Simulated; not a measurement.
# Cl24Zn12, r2SCAN: a self-consistent calculation at fixed positions

Program: an electronic-structure code (development build), plane waves with its own PAW datasets. The cell is a slab in vacuum. It was generated, and needn't be a real material.

## Input

Lengths are in Å, energies in eV and positions fractional. Keys for the starting density, mixing and convergence are left out.

```yaml
crystal:
  lattice:
    - [9.836226, 0.0, 0.0]
    - [-0.041606, 6.360086, 0.0]
    - [0.0, 0.0, 30.29815099]
  atoms:
    - { symbol: Cl, position: [0.480823, 0.081513, 0.32071677] }
    - { symbol: Cl, position: [0.114872, 0.085987, 0.48114412] }
    - { symbol: Cl, position: [0.712162, 0.089615, 0.64092276] }
    - { symbol: Cl, position: [0.131474, 0.909741, 0.3610292] }
    - { symbol: Cl, position: [0.760936, 0.932183, 0.52044007] }
    - { symbol: Cl, position: [0.373039, 0.917574, 0.68142199] }
    - { symbol: Cl, position: [0.981666, 0.403922, 0.32175952] }
    - { symbol: Cl, position: [0.607338, 0.404815, 0.48124409] }
    - { symbol: Cl, position: [0.223107, 0.42057, 0.6378113] }
    - { symbol: Cl, position: [0.631313, 0.580364, 0.3583096] }
    - { symbol: Cl, position: [0.270756, 0.591463, 0.52339026] }
    - { symbol: Cl, position: [0.876301, 0.593674, 0.67922267] }
    - { symbol: Zn, position: [0.926224, 0.089337, 0.34052966] }
    - { symbol: Zn, position: [0.565012, 0.086353, 0.4998661] }
    - { symbol: Zn, position: [0.177354, 0.088594, 0.65969436] }
    - { symbol: Zn, position: [0.584737, 0.920568, 0.377403] }
    - { symbol: Zn, position: [0.216526, 0.93493, 0.54324985] }
    - { symbol: Zn, position: [0.836228, 0.915272, 0.69510392] }
    - { symbol: Zn, position: [0.433512, 0.423721, 0.34243856] }
    - { symbol: Zn, position: [0.048622, 0.431004, 0.5018217] }
    - { symbol: Zn, position: [0.669284, 0.419415, 0.65827144] }
    - { symbol: Zn, position: [0.089574, 0.597112, 0.38088952] }
    - { symbol: Zn, position: [0.712847, 0.596225, 0.53729912] }
    - { symbol: Zn, position: [0.33038, 0.582464, 0.69520389] }
    - { symbol: Cl, position: [0.799062, 0.08003, 0.40057106] }
    - { symbol: Cl, position: [0.419538, 0.087251, 0.56397706] }
    - { symbol: Cl, position: [0.046983, 0.087773, 0.71945483] }
    - { symbol: Cl, position: [0.82433, 0.923311, 0.28054517] }
    - { symbol: Cl, position: [0.452251, 0.915407, 0.44374758] }
    - { symbol: Cl, position: [0.068783, 0.925334, 0.60126633] }
    - { symbol: Cl, position: [0.289173, 0.424408, 0.40236321] }
    - { symbol: Cl, position: [0.908798, 0.429625, 0.5608262] }
    - { symbol: Cl, position: [0.543492, 0.418389, 0.71573845] }
    - { symbol: Cl, position: [0.334464, 0.574614, 0.28155946] }
    - { symbol: Cl, position: [0.936168, 0.581773, 0.44162779] }
    - { symbol: Cl, position: [0.575316, 0.598127, 0.60065338] }
kpoints:
  mp_grid: { grid: [2, 3, 1], shift: [0.0, 0.0, 0.0] }
magnetization:
  spin_polarized: false
scf:
  occupations: { method: fermi_dirac }
  lower_state_search: "off"
hamiltonian:
  pseudopotentials: { kind: paw }
  xc: r2scan
efield:
  axis: 3
  dipole_correction: true
  amplitude: -0.294
basis:
  ecutwfc: 500
```

## Result

- Free energy: -65955.2995 eV per cell, -1832.0917 eV per atom (its zero depends on the PAW datasets)
- Energy extrapolated to zero smearing: -65955.1138 eV per cell
- Valence electrons: 312
- k-points at the start of the run: 4
- Spin: not polarised

Electrons near each atom are the smooth valence density's integral over a sphere (radii in Å: Cl 1.28, Zn 1.40). The spheres may overlap, only waves up to 11 Å⁻¹ are summed, and the values aren't ionic charges.

| Atom | Electrons |
|---|---|
| Cl 1 | 6.24 |
| Cl 2 | 6.21 |
| Cl 3 | 6.26 |
| Cl 4 | 6.30 |
| Cl 5 | 6.28 |
| Cl 6 | 6.27 |
| Cl 7 | 6.27 |
| Cl 8 | 6.29 |
| Cl 9 | 6.25 |
| Cl 10 | 6.27 |
| Cl 11 | 6.21 |
| Cl 12 | 6.28 |
| Zn 13 | 11.50 |
| Zn 14 | 11.48 |
| Zn 15 | 11.46 |
| Zn 16 | 11.24 |
| Zn 17 | 11.31 |
| Zn 18 | 11.21 |
| Zn 19 | 11.39 |
| Zn 20 | 11.17 |
| Zn 21 | 11.56 |
| Zn 22 | 11.37 |
| Zn 23 | 11.32 |
| Zn 24 | 11.19 |
| Cl 25 | 6.27 |
| Cl 26 | 6.25 |
| Cl 27 | 6.25 |
| Cl 28 | 6.08 |
| Cl 29 | 6.23 |
| Cl 30 | 6.26 |
| Cl 31 | 6.25 |
| Cl 32 | 6.27 |
| Cl 33 | 6.30 |
| Cl 34 | 6.09 |
| Cl 35 | 6.23 |
| Cl 36 | 6.25 |

Long-wave Fourier components of the smooth valence density, as its integral over the cell times exp(-iG·r), in electrons:

| h k l | d, Å | Re | Im |
|---|---|---|---|
| 0 0 1 | 30.298 | -209 | 13.0 |
| 0 0 2 | 15.149 | 15.1 | -4.42 |
| 0 0 3 | 10.099 | 76.0 | -12.1 |
| 1 0 0 | 9.836 | -1.71 | 1.43 |
| 1 0 1 | 9.355 | 3.04 | -1.30 |
| 1 0 -1 | 9.355 | -0.64 | -1.68 |
| 1 0 2 | 8.250 | -1.38 | 2.18 |
| 1 0 -2 | 8.250 | 1.47 | 0.99 |
| 0 0 4 | 7.574 | -20.7 | 4.80 |
| 1 0 3 | 7.046 | -1.15 | -3.03 |
| 1 0 -3 | 7.046 | -0.81 | -0.48 |
| 0 1 0 | 6.360 | 0.92 | 0.34 |
| 0 1 1 | 6.224 | 0.16 | 0.30 |
| 0 1 -1 | 6.224 | -0.85 | -0.17 |

This state isn't known to be the ground state.
